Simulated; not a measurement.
# N4O4H4Cl4, PBE: a self-consistent calculation at fixed positions

Program: an electronic-structure code (development build), plane waves with its own PAW datasets. The cell is a known structure type with other elements put in, then strained and with its atoms displaced. It was generated, and needn't be a real material.

## Input

Lengths are in Å, energies in eV and positions fractional. Keys for the starting density, mixing and convergence are left out.

```yaml
crystal:
  lattice:
    - [8.670197, -0.006823, -0.009286]
    - [-0.002828, 3.603257, 0.000895]
    - [-0.006808, 0.001583, 6.357698]
  atoms:
    - { symbol: "N", position: [0.091938, 0.251985, 0.794835] }
    - { symbol: "N", position: [0.410265, 0.235503, 0.296584] }
    - { symbol: "N", position: [0.590348, 0.750951, 0.697957] }
    - { symbol: "N", position: [0.918043, 0.743663, 0.204802] }
    - { symbol: O, position: [0.038806, 0.258371, 0.127272] }
    - { symbol: O, position: [0.461323, 0.245851, 0.619719] }
    - { symbol: O, position: [0.544856, 0.760828, 0.383244] }
    - { symbol: O, position: [0.96054, 0.730731, 0.884094] }
    - { symbol: H, position: [0.114037, 0.250347, 0.224142] }
    - { symbol: H, position: [0.391739, 0.239683, 0.72305] }
    - { symbol: H, position: [0.613524, 0.746689, 0.27458] }
    - { symbol: H, position: [0.892688, 0.756551, 0.784342] }
    - { symbol: Cl, position: [0.823325, 0.252236, 0.562153] }
    - { symbol: Cl, position: [0.675135, 0.256032, 0.062575] }
    - { symbol: Cl, position: [0.319019, 0.752528, 0.945759] }
    - { symbol: Cl, position: [0.184326, 0.753874, 0.445414] }
kpoints:
  mp_grid: { grid: [2, 5, 3], shift: [0.0, 0.5, 0.0] }
magnetization:
  spin_polarized: false
scf:
  occupations: { method: fermi_dirac }
  lower_state_search: "off"
hamiltonian:
  pseudopotentials: { kind: paw }
  xc: pbe
basis:
  ecutwfc: 420
```

## Result

- Free energy: -8154.0617 eV per cell, -509.6289 eV per atom (its zero depends on the PAW datasets)
- Energy extrapolated to zero smearing: -8153.8567 eV per cell
- Valence electrons: 76
- k-points at the start of the run: 16
- Spin: not polarised

Electrons near each atom are the smooth valence density's integral over a sphere (radii in Å: N 1.02, O 0.95, H 0.66, Cl 1.28). The spheres may overlap, only waves up to 11 Å⁻¹ are summed, and the values aren't ionic charges.

| Atom | Electrons |
|---|---|
| N 1 | 3.96 |
| N 2 | 3.96 |
| N 3 | 3.97 |
| N 4 | 3.97 |
| O 5 | 5.60 |
| O 6 | 5.61 |
| O 7 | 5.59 |
| O 8 | 5.63 |
| H 9 | 1.25 |
| H 10 | 1.26 |
| H 11 | 1.19 |
| H 12 | 1.34 |
| Cl 13 | 5.96 |
| Cl 14 | 5.97 |
| Cl 15 | 5.96 |
| Cl 16 | 5.96 |

Long-wave Fourier components of the smooth valence density, as its integral over the cell times exp(-iG·r), in electrons:

| h k l | d, Å | Re | Im |
|---|---|---|---|
| 1 0 0 | 8.670 | -0.04 | -0.23 |
| 0 0 1 | 6.358 | -0.34 | -0.28 |
| 1 0 -1 | 5.132 | 10.9 | -0.10 |
| 1 0 1 | 5.122 | 10.9 | -0.26 |
| 2 0 0 | 4.335 | 12.8 | -0.48 |
| 0 1 0 | 3.603 | -0.22 | -0.03 |
| 2 0 -1 | 3.585 | 1.51 | 0.47 |
| 2 0 1 | 3.578 | -1.15 | -0.18 |
| 1 -1 0 | 3.329 | -2.66 | -0.68 |
| 1 1 0 | 3.325 | -0.39 | -0.44 |
| 0 0 2 | 3.179 | -0.57 | -0.72 |
| 0 1 1 | 3.135 | -1.16 | -0.29 |
| 0 1 -1 | 3.134 | -1.05 | 0.50 |
| 1 0 -2 | 2.987 | -7.69 | -0.27 |

This state isn't known to be the ground state.
